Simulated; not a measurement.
# SmFe5, PBE: a self-consistent calculation at fixed positions

Program: an electronic-structure code (development build), plane waves with its own PAW datasets. The cell is strained, with displaced atoms. It was generated, and needn't be a real material.

## Input

Lengths are in Å, energies in eV and positions fractional. Keys for the starting density, mixing and convergence are left out.

```yaml
crystal:
  lattice:
    - [5.028593, 0.088879, 0.046823]
    - [-2.437325, 4.304132, 0.056742]
    - [0.039177, 0.077439, 4.186005]
  atoms:
    - { symbol: Sm, position: [0.025532, 0.989634, 0.998315] }
    - { symbol: Fe, position: [0.372012, 0.705523, 0.007325] }
    - { symbol: Fe, position: [0.672257, 0.326897, 0.984651] }
    - { symbol: Fe, position: [0.47542, 0.956468, 0.528766] }
    - { symbol: Fe, position: [0.484675, 0.48927, 0.438806] }
    - { symbol: Fe, position: [0.994591, 0.496787, 0.481414] }
kpoints:
  mp_grid: { grid: [4, 4, 4], shift: [0.0, 0.0, 0.0] }
magnetization:
  spin_polarized: false
scf:
  occupations: { method: fermi_dirac }
  lower_state_search: "off"
hamiltonian:
  pseudopotentials: { kind: paw }
  xc: pbe
basis:
  ecutwfc: 420
```

## Result

- Free energy: -30640.4171 eV per cell, -5106.7362 eV per atom (its zero depends on the PAW datasets)
- Energy extrapolated to zero smearing: -30639.9148 eV per cell
- Valence electrons: 96
- k-points at the start of the run: 36
- Spin: not polarised

Electrons near each atom are the smooth valence density's integral over a sphere (radii in Å: Sm 1.40, Fe 1.40). The spheres may overlap, only waves up to 11 Å⁻¹ are summed, and the values aren't ionic charges.

| Atom | Electrons |
|---|---|
| Sm 1 | 13.78 |
| Fe 2 | 15.94 |
| Fe 3 | 15.72 |
| Fe 4 | 15.91 |
| Fe 5 | 15.85 |
| Fe 6 | 15.73 |

Long-wave Fourier components of the smooth valence density, as its integral over the cell times exp(-iG·r), in electrons:

| h k l | d, Å | Re | Im |
|---|---|---|---|
| 1 0 0 | 4.418 | -17.6 | -2.60 |
| 0 1 0 | 4.344 | -12.4 | 4.26 |
| 1 -1 0 | 4.286 | -16.5 | -0.25 |
| 0 0 1 | 4.183 | -0.81 | -3.38 |
| 1 0 1 | 3.091 | 4.33 | 3.71 |
| 0 1 1 | 3.070 | 12.1 | 6.79 |
| 1 -1 -1 | 2.998 | 6.92 | 2.32 |
| 1 -1 1 | 2.989 | 9.40 | -8.23 |
| 1 0 -1 | 2.987 | 6.90 | 1.96 |
| 0 1 -1 | 2.960 | 10.5 | -7.94 |
| 1 1 0 | 2.548 | 17.0 | -8.64 |
| 2 -1 0 | 2.513 | 16.4 | -7.60 |
| 1 -2 0 | 2.472 | 17.0 | 3.49 |
| 1 1 1 | 2.217 | 33.1 | -5.23 |

This state isn't known to be the ground state.
